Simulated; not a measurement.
# O4Co, a composed functional: a self-consistent calculation at fixed positions

Program: an electronic-structure code (development build), plane waves with its own PAW datasets. The system is an isolated atom, molecule or cluster in a periodic box.

## Input

Lengths are in Å, energies in eV and positions fractional. Keys for the starting density, mixing and convergence are left out.

```yaml
crystal:
  lattice:
    - [11.969864, 0.0, 0.0]
    - [0.0, 11.728075, 0.0]
    - [0.0, 0.0, 11.790073]
  atoms:
    - { symbol: O, position: [0.536180247, 0.427556482, 0.619171938] }
    - { symbol: O, position: [0.624892078, 0.382841228, 0.380828062] }
    - { symbol: O, position: [0.375107922, 0.440473581, 0.411483905] }
    - { symbol: O, position: [0.554088687, 0.617158772, 0.45319352] }
    - { symbol: Co, position: [0.516232257, 0.464189259, 0.467501591] }
kpoints:
  mp_grid: { grid: [1, 1, 1], shift: [0.0, 0.0, 0.0] }
magnetization:
  spin_polarized: false
scf:
  occupations: { method: fermi_dirac }
  lower_state_search: "off"
hamiltonian:
  pseudopotentials: { kind: paw }
  xc: { exchange: r2scan, correlation: pbe }
total_charge: 1
basis:
  ecutwfc: 500
```

## Result

- Free energy: -7378.1950 eV per cell, -1475.6390 eV per atom (its zero depends on the PAW datasets)
- Energy extrapolated to zero smearing: -7378.0761 eV per cell
- Valence electrons: 40
- k-points at the start of the run: 1
- Spin: not polarised

Electrons near each atom are the smooth valence density's integral over a sphere (radii in Å: O 0.95, Co 1.39). The spheres may overlap, only waves up to 11 Å⁻¹ are summed, and the values aren't ionic charges.

| Atom | Electrons |
|---|---|
| O 1 | 5.18 |
| O 2 | 5.15 |
| O 3 | 5.20 |
| O 4 | 5.18 |
| Co 5 | 17.07 |

Long-wave Fourier components of the smooth valence density, as its integral over the cell times exp(-iG·r), in electrons:

| h k l | d, Å | Re | Im |
|---|---|---|---|
| 1 0 0 | 11.970 | -35.2 | 4.86 |
| 0 0 1 | 11.790 | -34.6 | -7.96 |
| 0 1 0 | 11.728 | -34.8 | -8.21 |
| 1 0 1 | 8.400 | 31.4 | 1.97 |
| 1 0 -1 | 8.400 | 30.1 | -9.65 |
| 1 1 0 | 8.377 | 31.7 | 3.12 |
| 1 -1 0 | 8.377 | 29.9 | -9.82 |
| 0 1 1 | 8.315 | 28.6 | 12.6 |
| 0 1 -1 | 8.315 | 31.8 | -0.34 |
| 1 1 1 | 6.829 | -26.7 | -7.33 |
| 1 1 -1 | 6.829 | -27.9 | 2.92 |
| 1 -1 1 | 6.829 | -27.4 | 3.15 |
| 1 -1 -1 | 6.829 | -26.2 | 11.9 |
| 2 0 0 | 5.985 | 23.9 | -8.82 |

This state isn't known to be the ground state.
